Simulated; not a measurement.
# Gd6Sb2O6, r2SCAN +U: a self-consistent calculation at fixed positions

Program: an electronic-structure code (development build), plane waves with its own PAW datasets. The cell is a known structure type with other elements put in, at an estimated volume. It was generated, and needn't be a real material.

## Input

Lengths are in Å, energies in eV and positions fractional. Keys for the starting density, mixing and convergence are left out.

```yaml
crystal:
  lattice:
    - [0.0, 3.93199553, 0.0]
    - [6.63544763, -1.96599777, 0.0]
    - [-1.00900386, 1.96599777, -10.44506678]
  atoms:
    - { symbol: Gd, position: [0.11901, 0.79415, 0.55613] }
    - { symbol: Gd, position: [0.88099, 0.20585, 0.44387] }
    - { symbol: Gd, position: [0.34352, 0.89398, 0.20694] }
    - { symbol: Gd, position: [0.65648, 0.10602, 0.79306] }
    - { symbol: Gd, position: [0.87253, 0.64543, 0.90037] }
    - { symbol: Gd, position: [0.12747, 0.35457, 0.09963] }
    - { symbol: Sb, position: [0.38089, 0.44292, 0.68114] }
    - { symbol: Sb, position: [0.61911, 0.55708, 0.31886] }
    - { symbol: O, position: [0.311, 0.0315, 0.4095] }
    - { symbol: O, position: [0.689, 0.9685, 0.5905] }
    - { symbol: O, position: [0.3367, 0.6878, 0.0144] }
    - { symbol: O, position: [0.6633, 0.3122, 0.9856] }
    - { symbol: O, position: [0.9358, 0.0679, 0.1963] }
    - { symbol: O, position: [0.0642, 0.9321, 0.8037] }
kpoints:
  mp_grid: { grid: [5, 3, 2], shift: [0.5, 0.5, 0.5] }
magnetization:
  spin_polarized: false
scf:
  occupations: { method: fermi_dirac, width: 0.1436 }
hamiltonian:
  pseudopotentials: { kind: paw }
  xc: r2scan
  hubbard:
    projectors: all-electron-ortho-atomic
    sites: [{ species: Gd, l: f, u: 4.89, j: 0.98 }]
basis:
  ecutwfc: 500
```

## Result

- Free energy: -72465.6585 eV per cell, -5176.1185 eV per atom (its zero depends on the PAW datasets)
- Energy extrapolated to zero smearing: -72465.1604 eV per cell
- Valence electrons: 174
- k-points at the start of the run: 15
- Spin: not polarised

Electrons near each atom are the smooth valence density's integral over a sphere (radii in Å: Gd 1.40, Sb 1.40, O 0.95). The spheres may overlap, only waves up to 11 Å⁻¹ are summed, and the values aren't ionic charges.

| Atom | Electrons |
|---|---|
| Gd 1 | 15.88 |
| Gd 2 | 15.88 |
| Gd 3 | 15.93 |
| Gd 4 | 15.93 |
| Gd 5 | 15.93 |
| Gd 6 | 15.93 |
| Sb 7 | 13.19 |
| Sb 8 | 13.19 |
| O 9 | 5.76 |
| O 10 | 5.76 |
| O 11 | 5.70 |
| O 12 | 5.70 |
| O 13 | 5.71 |
| O 14 | 5.71 |

Eigenvalues of the Hubbard occupation matrices (for one spin):

- Gd 1 4f: 0.00 0.01 0.01 0.75 0.99 1.00 1.00
- Gd 2 4f: 0.00 0.01 0.01 0.75 0.99 1.00 1.00
- Gd 3 4f: 0.00 0.01 0.01 0.70 0.99 1.00 1.00
- Gd 4 4f: 0.00 0.01 0.01 0.70 0.99 1.00 1.00
- Gd 5 4f: 0.00 0.00 0.01 0.74 0.99 0.99 1.00
- Gd 6 4f: 0.00 0.00 0.01 0.74 0.99 0.99 1.00

Long-wave Fourier components of the smooth valence density, as its integral over the cell times exp(-iG·r), in electrons:

| h k l | d, Å | Re | Im |
|---|---|---|---|
| 0 0 1 | 10.445 | -1.54 | 0.00 |
| 0 1 0 | 6.605 | 6.70 | 0.00 |
| 0 1 -1 | 5.842 | -14.1 | 0.00 |
| 0 1 1 | 5.355 | -19.0 | 0.00 |
| 0 0 2 | 5.223 | -2.77 | 0.00 |
| 0 1 -2 | 4.303 | -10.9 | 0.00 |
| 0 1 2 | 3.917 | -10.7 | 0.00 |
| 1 -1 1 | 3.727 | 6.46 | 0.00 |
| 1 0 0 | 3.727 | 6.47 | 0.00 |
| 1 -1 0 | 3.691 | -12.6 | 0.00 |
| 1 0 1 | 3.691 | -12.6 | 0.00 |
| 0 0 3 | 3.482 | -14.1 | 0.00 |
| 1 0 -1 | 3.353 | 13.5 | 0.00 |
| 1 -1 2 | 3.353 | 13.5 | 0.00 |

A later search on this cell and these settings reached a lower state, so the state above isn't the ground state.
